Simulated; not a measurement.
# Na2SbCl6, Hartree-Fock: a self-consistent calculation at fixed positions

Program: an electronic-structure code (development build), plane waves with its own PAW datasets. The cell is a crystal's, with a point defect. It was generated, and needn't be a real material.

## Input

Lengths are in Å, energies in eV and positions fractional. Keys for the starting density, mixing and convergence are left out.

```yaml
crystal:
  lattice:
    - [-0.037034, 4.985914, 5.03282]
    - [5.070204, -0.129018, 5.124805]
    - [4.978974, 4.986668, -0.037788]
  atoms:
    - { symbol: Na, position: [0.23829, 0.214154, 0.334124] }
    - { symbol: Na, position: [0.752327, 0.727311, 0.760625] }
    - { symbol: Sb, position: [0.985141, 0.022727, 0.018469] }
    - { symbol: Cl, position: [0.792494, 0.230177, 0.246136] }
    - { symbol: Cl, position: [0.285498, 0.708492, 0.293182] }
    - { symbol: Cl, position: [0.18893, 0.758267, 0.748685] }
    - { symbol: Cl, position: [0.761731, 0.222455, 0.752263] }
    - { symbol: Cl, position: [0.30585, 0.225512, 0.691922] }
    - { symbol: Cl, position: [0.743192, 0.770949, 0.241705] }
kpoints:
  mp_grid: { grid: [2, 2, 2], shift: [0, 0, 0] }
magnetization:
  spin_polarized: false
scf:
  occupations: { method: fermi_dirac }
hamiltonian:
  pseudopotentials: { kind: paw }
  xc: hf
total_charge: -2
basis:
  ecutwfc: 420
```

## Result

The hybrid ran on the mesh above. Its free energy and density were then corrected to a 3×3×3 mesh, by adding the change that a PBE run showed between the two meshes.

- Free energy: -15765.0406 eV per cell, -1751.6712 eV per atom (its zero depends on the PAW datasets)
- Valence electrons: 77
- k-points at the start of the run: 8
- Spin: not polarised

Electrons near each atom are the smooth valence density's integral over a sphere (radii in Å: Na 1.40, Sb 1.40, Cl 1.28). The spheres may overlap, only waves up to 11 Å⁻¹ are summed, and the values aren't ionic charges.

| Atom | Electrons |
|---|---|
| Na 1 | 8.11 |
| Na 2 | 8.08 |
| Sb 3 | 13.13 |
| Cl 4 | 6.45 |
| Cl 5 | 6.30 |
| Cl 6 | 6.34 |
| Cl 7 | 6.34 |
| Cl 8 | 6.32 |
| Cl 9 | 6.32 |

Long-wave Fourier components of the smooth valence density, as its integral over the cell times exp(-iG·r), in electrons:

| h k l | d, Å | Re | Im |
|---|---|---|---|
| 0 1 0 | 5.967 | 15.3 | -1.47 |
| 1 0 0 | 5.825 | 13.7 | 1.49 |
| 0 0 1 | 5.825 | 5.61 | -0.37 |
| 1 1 1 | 5.768 | 11.2 | -2.33 |
| 1 1 0 | 5.096 | 8.09 | -0.41 |
| 1 0 1 | 5.048 | 8.58 | 8.35 |
| 0 1 1 | 5.042 | 7.16 | 1.39 |
| 0 1 -1 | 3.633 | 13.8 | 4.92 |
| 1 -1 0 | 3.613 | 15.4 | 1.66 |
| 1 2 1 | 3.603 | 14.9 | -2.42 |
| 1 0 -1 | 3.566 | 15.3 | 8.89 |
| 2 1 1 | 3.542 | 14.0 | 2.36 |
| 1 1 2 | 3.523 | 13.0 | -4.71 |
| 1 2 0 | 3.105 | 5.33 | -2.43 |

This state isn't known to be the ground state.
